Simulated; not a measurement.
# Se2B2Zn, a composed functional: a self-consistent calculation at fixed positions

Program: an electronic-structure code (development build), plane waves with its own PAW datasets. The cell is a known structure type with other elements put in, at an estimated volume. It was generated, and needn't be a real material.

## Input

Lengths are in Å, energies in eV and positions fractional. Keys for the starting density, mixing and convergence are left out.

```yaml
crystal:
  lattice:
    - [0.0, 3.373659, 0.0]
    - [3.373659, 0.0, 0.0]
    - [1.68683, 1.68683, -7.184752]
  atoms:
    - { symbol: Se, position: [0.37347, 0.37347, 0.25306] }
    - { symbol: Se, position: [0.62653, 0.62653, 0.74694] }
    - { symbol: B, position: [0.75, 0.25, 0.5] }
    - { symbol: B, position: [0.25, 0.75, 0.5] }
    - { symbol: Zn, position: [0.0, 0.0, 0.0] }
kpoints:
  mp_grid: { grid: [6, 6, 3], shift: [0.0, 0.0, 0.0] }
magnetization:
  spin_polarized: false
scf:
  occupations: { method: tetrahedron }
  lower_state_search: "off"
hamiltonian:
  pseudopotentials: { kind: paw }
  xc: { exchange: r2scan, correlation: pbe }
basis:
  ecutwfc: 500
```

## Result

- Free energy: -14587.2398 eV per cell, -2917.4480 eV per atom (its zero depends on the PAW datasets)
- Valence electrons: 50
- k-points at the start of the run: 34
- Spin: not polarised

Electrons near each atom are the smooth valence density's integral over a sphere (radii in Å: Se 1.40, B 1.15, Zn 1.40). The spheres may overlap, only waves up to 11 Å⁻¹ are summed, and the values aren't ionic charges.

| Atom | Electrons |
|---|---|
| Se 1 | 14.96 |
| Se 2 | 14.96 |
| B 3 | 2.33 |
| B 4 | 2.33 |
| Zn 5 | 10.87 |

Long-wave Fourier components of the smooth valence density, as its integral over the cell times exp(-iG·r), in electrons:

| h k l | d, Å | Re | Im |
|---|---|---|---|
| 0 0 1 | 7.185 | 5.42 | 0.00 |
| 0 0 2 | 3.592 | -11.6 | 0.00 |
| 0 1 0 | 3.284 | -7.23 | 0.00 |
| 0 1 1 | 3.284 | -7.23 | 0.00 |
| 1 0 0 | 3.284 | -7.23 | 0.00 |
| 1 0 1 | 3.284 | -7.23 | 0.00 |
| 0 1 2 | 2.758 | 22.9 | 0.00 |
| 1 0 2 | 2.758 | 22.9 | 0.00 |
| 0 1 -1 | 2.758 | 22.9 | 0.00 |
| 1 0 -1 | 2.758 | 22.9 | 0.00 |
| 0 0 3 | 2.395 | 6.89 | 0.00 |
| 1 1 1 | 2.385 | 24.1 | 0.00 |
| 1 -1 0 | 2.385 | 24.1 | 0.00 |
| 1 1 2 | 2.264 | 7.93 | 0.00 |

This state isn't known to be the ground state.
